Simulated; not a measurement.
# In2Yb2, PBE: a self-consistent calculation at fixed positions

Program: an electronic-structure code (development build), plane waves with its own PAW datasets. The cell matches entry 1538935 of the Crystallography Open Database, at 1.002 times its volume per atom.

## Input

Lengths are in Å, energies in eV and positions fractional. Keys for the starting density, mixing and convergence are left out.

```yaml
crystal:
  lattice:
    - [3.82995576, 0.0, 0.0]
    - [0.0, 7.65991152, 0.0]
    - [0.0, 0.0, 3.82995576]
  atoms:
    - { symbol: In, position: [0.0, 0.0, 0.0] }
    - { symbol: In, position: [0.0, 0.5, 0.0] }
    - { symbol: Yb, position: [0.5, 0.25, 0.5], spin: 1.0 }
    - { symbol: Yb, position: [0.5, 0.75, 0.5], spin: 1.0 }
kpoints:
  mp_grid: { grid: [5, 3, 5], shift: [0.0, 0.0, 0.0] }
magnetization:
  spin_polarized: true
scf:
  occupations: { method: gaussian, width: 0.1477 }
hamiltonian:
  pseudopotentials: { kind: paw }
  xc: pbe
basis:
  ecutwfc: 420
```

## Result

- Free energy: -38787.5427 eV per cell, -9696.8857 eV per atom (its zero depends on the PAW datasets)
- Energy extrapolated to zero smearing: -38787.5194 eV per cell
- Valence electrons: 74
- k-points at the start of the run: 12
- Spin: collinear, with every site's spin moment under 0.01 μB

Electrons near each atom are the smooth valence density's integral over a sphere (radii in Å: In 1.40, Yb 1.40). The spheres may overlap, only waves up to 11 Å⁻¹ are summed, and the values aren't ionic charges.

| Atom | Electrons |
|---|---|
| In 1 | 11.48 |
| In 2 | 11.48 |
| Yb 3 | 22.00 |
| Yb 4 | 22.00 |

Long-wave Fourier components of the smooth valence density, as its integral over the cell times exp(-iG·r), in electrons:

| h k l | d, Å | Re | Im |
|---|---|---|---|
| 0 0 1 | 3.830 | -18.9 | 0.00 |
| 0 2 0 | 3.830 | -18.9 | 0.00 |
| 1 0 0 | 3.830 | -18.9 | 0.00 |
| 0 2 1 | 2.708 | 44.5 | 0.00 |
| 0 2 -1 | 2.708 | 44.5 | 0.00 |
| 1 0 1 | 2.708 | 44.5 | 0.00 |
| 1 0 -1 | 2.708 | 44.5 | 0.00 |
| 1 2 0 | 2.708 | 44.5 | 0.00 |
| 1 -2 0 | 2.708 | 44.5 | 0.00 |
| 1 2 1 | 2.211 | -15.7 | 0.00 |
| 1 2 -1 | 2.211 | -15.7 | 0.00 |
| 1 -2 1 | 2.211 | -15.7 | 0.00 |
| 1 -2 -1 | 2.211 | -15.7 | 0.00 |
| 0 0 2 | 1.915 | 31.7 | 0.00 |

This state isn't known to be the ground state.
